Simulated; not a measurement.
# Hg2Pd2, r2SCAN: a self-consistent calculation at fixed positions

Program: an electronic-structure code (development build), plane waves with its own PAW datasets. The cell is strained, with displaced atoms. It was generated, and needn't be a real material.

## Input

Lengths are in Å, energies in eV and positions fractional. Keys for the starting density, mixing and convergence are left out.

```yaml
crystal:
  lattice:
    - [4.250964, -0.061525, -0.046032]
    - [-0.061525, 4.190048, -0.035012]
    - [-0.039662, -0.030167, 3.660808]
  atoms:
    - { symbol: Hg, position: [0.005631, 0.00995, 0.987893] }
    - { symbol: Pd, position: [0.995022, 0.507043, 0.48797] }
    - { symbol: Pd, position: [0.514353, 0.002435, 0.512986] }
    - { symbol: Hg, position: [0.492041, 0.499515, 0.003862] }
kpoints:
  mp_grid: { grid: [4, 4, 5], shift: [0.0, 0.0, 0.5] }
magnetization:
  spin_polarized: false
scf:
  occupations: { method: fermi_dirac, width: 0.0495 }
  lower_state_search: "off"
hamiltonian:
  pseudopotentials: { kind: paw }
  xc: r2scan
basis:
  ecutwfc: 500
```

## Result

- Free energy: -41627.8212 eV per cell, -10406.9553 eV per atom (its zero depends on the PAW datasets)
- Energy extrapolated to zero smearing: -41627.8157 eV per cell
- Valence electrons: 76
- k-points at the start of the run: 42
- Spin: not polarised

Electrons near each atom are the smooth valence density's integral over a sphere (radii in Å: Hg 1.40, Pd 1.40). The spheres may overlap, only waves up to 11 Å⁻¹ are summed, and the values aren't ionic charges.

| Atom | Electrons |
|---|---|
| Hg 1 | 18.80 |
| Pd 2 | 17.40 |
| Pd 3 | 17.41 |
| Hg 4 | 18.80 |

Long-wave Fourier components of the smooth valence density, as its integral over the cell times exp(-iG·r), in electrons:

| h k l | d, Å | Re | Im |
|---|---|---|---|
| 1 0 0 | 4.249 | 0.06 | 0.42 |
| 0 1 0 | 4.188 | -0.02 | -0.60 |
| 0 0 1 | 3.660 | 2.06 | 0.83 |
| 1 -1 0 | 3.028 | 1.69 | 0.93 |
| 1 1 0 | 2.940 | 1.57 | 0.81 |
| 1 0 -1 | 2.804 | -0.03 | -1.78 |
| 0 1 -1 | 2.780 | -0.16 | -3.98 |
| 1 0 1 | 2.743 | -0.10 | -2.84 |
| 0 1 1 | 2.733 | 0.05 | 1.79 |
| 1 -1 -1 | 2.337 | 37.6 | 0.28 |
| 1 -1 1 | 2.329 | 37.2 | 1.16 |
| 1 1 -1 | 2.323 | 37.1 | -1.94 |
| 1 1 1 | 2.262 | 36.0 | -1.02 |
| 2 0 0 | 2.124 | 33.0 | -0.70 |

This state isn't known to be the ground state.
